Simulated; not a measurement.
# As4K2, HSE06: a self-consistent calculation at fixed positions

Program: an electronic-structure code (development build), plane waves with its own PAW datasets. The cell is a known structure type with other elements put in, at an estimated volume. It was generated, and needn't be a real material.

## Input

Lengths are in Å, energies in eV and positions fractional. Keys for the starting density, mixing and convergence are left out.

```yaml
crystal:
  lattice:
    - [4.243071, 0.0, 0.0]
    - [0.0, 4.243071, 0.0]
    - [0.0, 0.0, 8.690383]
  atoms:
    - { symbol: As, position: [0.0, 0.5, 0.33] }
    - { symbol: As, position: [0.5, 0.0, 0.67] }
    - { symbol: As, position: [0.0, 0.0, 0.0] }
    - { symbol: As, position: [0.5, 0.5, 0.0] }
    - { symbol: K, position: [0.0, 0.5, 0.735] }
    - { symbol: K, position: [0.5, 0.0, 0.265] }
kpoints:
  mp_grid: { grid: [3, 3, 1], shift: [0, 0, 0] }
magnetization:
  spin_polarized: false
scf:
  occupations: { method: gaussian, width: 0.0388 }
hamiltonian:
  pseudopotentials: { kind: paw }
  xc: hse06
basis:
  ecutwfc: 420
```

## Result

The hybrid ran on the mesh above. Its free energy and density were then corrected to a 4×4×2 mesh, by adding the change that a PBE run showed between the two meshes.

- Free energy: -22501.6570 eV per cell, -3750.2762 eV per atom (its zero depends on the PAW datasets)
- Valence electrons: 78
- k-points at the start of the run: 3
- Spin: not polarised

Electrons near each atom are the smooth valence density's integral over a sphere (radii in Å: As 1.40, K 1.40). The spheres may overlap, only waves up to 11 Å⁻¹ are summed, and the values aren't ionic charges.

| Atom | Electrons |
|---|---|
| As 1 | 13.64 |
| As 2 | 13.64 |
| As 3 | 13.64 |
| As 4 | 13.64 |
| K 5 | 7.99 |
| K 6 | 7.99 |

Long-wave Fourier components of the smooth valence density, as its integral over the cell times exp(-iG·r), in electrons:

| h k l | d, Å | Re | Im |
|---|---|---|---|
| 0 0 1 | 8.690 | 13.1 | 0.00 |
| 0 0 2 | 4.345 | -1.78 | 0.00 |
| 0 1 1 | 3.813 | 0.00 | 7.99 |
| 0 1 -1 | 3.813 | 0.00 | -7.99 |
| 1 0 1 | 3.813 | 0.00 | -7.99 |
| 1 0 -1 | 3.813 | 0.00 | 7.99 |
| 0 1 2 | 3.036 | 0.00 | -15.0 |
| 0 1 -2 | 3.036 | 0.00 | 15.0 |
| 1 0 2 | 3.036 | 0.00 | 15.0 |
| 1 0 -2 | 3.036 | 0.00 | -15.0 |
| 1 1 0 | 3.000 | -10.0 | 0.00 |
| 1 -1 0 | 3.000 | -10.0 | 0.00 |
| 0 0 3 | 2.897 | 41.6 | 0.00 |
| 1 1 1 | 2.836 | 29.2 | 0.00 |

This state isn't known to be the ground state.
